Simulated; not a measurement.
# Cu2TmGe2, a composed functional: a self-consistent calculation at fixed positions

Program: an electronic-structure code (development build), plane waves with its own PAW datasets. The cell matches entry 1533159 of the Crystallography Open Database, at 1.042 times its volume per atom.

## Input

Lengths are in Å, energies in eV and positions fractional. Keys for the starting density, mixing and convergence are left out.

```yaml
crystal:
  lattice:
    - [-2.02358684, 2.02358684, 5.23620256]
    - [2.02358684, -2.02358684, 5.23620256]
    - [2.02358684, 2.02358684, -5.23620256]
  atoms:
    - { symbol: Cu, position: [0.3823, 0.3823, 0.0] }
    - { symbol: Cu, position: [0.6177, 0.6177, 0.0] }
    - { symbol: Tm, position: [0.0, 0.0, 0.0] }
    - { symbol: Ge, position: [0.75, 0.25, 0.5] }
    - { symbol: Ge, position: [0.25, 0.75, 0.5] }
kpoints:
  mp_grid: { grid: [5, 5, 6], shift: [0.5, 0.5, 0.5] }
magnetization:
  spin_polarized: false
scf:
  occupations: { method: fermi_dirac, width: 0.0281 }
  lower_state_search: "off"
hamiltonian:
  pseudopotentials: { kind: paw }
  xc: { exchange: { rpw86: 0.21, b88: 0.79 }, correlation: lyp }
basis:
  ecutwfc: 420
```

## Result

- Free energy: -34838.3756 eV per cell, -6967.6751 eV per atom (its zero depends on the PAW datasets)
- Energy extrapolated to zero smearing: -34838.3483 eV per cell
- Valence electrons: 89
- k-points at the start of the run: 45
- Spin: not polarised

Electrons near each atom are the smooth valence density's integral over a sphere (radii in Å: Cu 1.40, Tm 1.40, Ge 1.40). The spheres may overlap, only waves up to 11 Å⁻¹ are summed, and the values aren't ionic charges.

| Atom | Electrons |
|---|---|
| Cu 1 | 18.85 |
| Cu 2 | 18.85 |
| Tm 3 | 20.82 |
| Ge 4 | 13.11 |
| Ge 5 | 13.11 |

Long-wave Fourier components of the smooth valence density, as its integral over the cell times exp(-iG·r), in electrons:

| h k l | d, Å | Re | Im |
|---|---|---|---|
| 1 1 -1 | 5.236 | -1.27 | 0.00 |
| 0 1 0 | 3.775 | -5.91 | 0.00 |
| 0 1 -1 | 3.775 | -5.91 | 0.00 |
| 1 0 0 | 3.775 | -5.91 | 0.00 |
| 1 0 -1 | 3.775 | -5.91 | 0.00 |
| 0 0 1 | 2.862 | 24.9 | 0.00 |
| 1 -1 0 | 2.862 | 24.9 | 0.00 |
| 1 2 -2 | 2.643 | 31.1 | 0.00 |
| 1 2 -1 | 2.643 | 31.1 | 0.00 |
| 2 1 -2 | 2.643 | 31.1 | 0.00 |
| 2 1 -1 | 2.643 | 31.1 | 0.00 |
| 2 2 -2 | 2.618 | 5.50 | 0.00 |
| 0 2 -1 | 2.511 | 33.9 | 0.00 |
| 1 1 0 | 2.511 | 33.9 | 0.00 |

This state isn't known to be the ground state.
